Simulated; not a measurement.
# Nb4K4O12, PBE: a self-consistent calculation at fixed positions

Program: an electronic-structure code (development build), plane waves with its own PAW datasets. The cell is a slab in vacuum. It was generated, and needn't be a real material.

## Input

Lengths are in Å, energies in eV and positions fractional. Keys for the starting density, mixing and convergence are left out.

```yaml
crystal:
  lattice:
    - [4.112752, 0.0, 0.0]
    - [0.125196, -4.155868, 0.0]
    - [0.0, 0.0, 33.07369081]
  atoms:
    - { symbol: Nb, position: [0.992152, 0.01921, 0.27544012] }
    - { symbol: Nb, position: [0.011683, 0.00669, 0.40365304] }
    - { symbol: Nb, position: [0.006521, 0.993751, 0.52642663] }
    - { symbol: Nb, position: [0.9885, 0.021035, 0.65129685] }
    - { symbol: K, position: [0.489236, 0.523384, 0.34029406] }
    - { symbol: K, position: [0.511094, 0.551323, 0.46573455] }
    - { symbol: K, position: [0.534773, 0.560004, 0.59332323] }
    - { symbol: K, position: [0.542895, 0.546322, 0.72045843] }
    - { symbol: O, position: [0.468569, 0.019423, 0.27709939] }
    - { symbol: O, position: [0.492106, 0.026035, 0.40359988] }
    - { symbol: O, position: [0.533126, 0.020299, 0.53369518] }
    - { symbol: O, position: [0.513403, 0.044165, 0.65621343] }
    - { symbol: O, position: [0.997451, 0.020222, 0.34564237] }
    - { symbol: O, position: [0.026613, 0.04134, 0.47188189] }
    - { symbol: O, position: [0.025265, 0.063643, 0.59951729] }
    - { symbol: O, position: [0.050111, 0.048145, 0.72455988] }
    - { symbol: O, position: [0.00537, 0.540716, 0.2784848] }
    - { symbol: O, position: [0.997727, 0.571589, 0.40493132] }
    - { symbol: O, position: [0.030202, 0.553866, 0.53321834] }
    - { symbol: O, position: [0.033991, 0.547254, 0.65862903] }
kpoints:
  mp_grid: { grid: [5, 4, 1], shift: [0.0, 0.5, 0.0] }
magnetization:
  spin_polarized: false
scf:
  occupations: { method: fermi_dirac }
hamiltonian:
  pseudopotentials: { kind: paw }
  xc: pbe
basis:
  ecutwfc: 420
efield:
  axis: 3
  dipole_correction: true
  amplitude: -0.019
```

## Result

- Free energy: -31183.5529 eV per cell, -1559.1776 eV per atom (its zero depends on the PAW datasets)
- Energy extrapolated to zero smearing: -31183.3975 eV per cell
- Valence electrons: 160
- k-points at the start of the run: 10
- Spin: not polarised

Electrons near each atom are the smooth valence density's integral over a sphere (radii in Å: Nb 1.40, K 1.40, O 0.95). The spheres may overlap, only waves up to 11 Å⁻¹ are summed, and the values aren't ionic charges.

| Atom | Electrons |
|---|---|
| Nb 1 | 11.34 |
| Nb 2 | 11.94 |
| Nb 3 | 12.03 |
| Nb 4 | 12.08 |
| K 5 | 7.87 |
| K 6 | 7.88 |
| K 7 | 7.89 |
| K 8 | 7.83 |
| O 9 | 5.65 |
| O 10 | 5.69 |
| O 11 | 5.68 |
| O 12 | 5.68 |
| O 13 | 5.65 |
| O 14 | 5.76 |
| O 15 | 5.82 |
| O 16 | 5.36 |
| O 17 | 5.63 |
| O 18 | 5.75 |
| O 19 | 5.72 |
| O 20 | 5.66 |

Long-wave Fourier components of the smooth valence density, as its integral over the cell times exp(-iG·r), in electrons:

| h k l | d, Å | Re | Im |
|---|---|---|---|
| 0 0 1 | 33.074 | -101 | -5.77 |
| 0 0 2 | 16.537 | -1.39 | -0.44 |
| 0 0 3 | 11.025 | 33.3 | 6.99 |
| 0 0 4 | 8.268 | 1.10 | 0.26 |
| 0 0 5 | 6.615 | -18.1 | -9.67 |
| 0 0 6 | 5.512 | -3.44 | 0.70 |
| 0 0 7 | 4.725 | 11.1 | 21.0 |
| 0 1 0 | 4.156 | 31.1 | 2.74 |
| 0 0 8 | 4.134 | 11.8 | -29.7 |
| 0 1 1 | 4.123 | -19.0 | -8.16 |
| 0 1 -1 | 4.123 | -20.9 | 2.40 |
| 1 0 0 | 4.111 | 29.8 | -2.09 |
| 1 0 1 | 4.080 | -20.8 | -3.80 |
| 1 0 -1 | 4.080 | -17.0 | 6.04 |

This state isn't known to be the ground state.
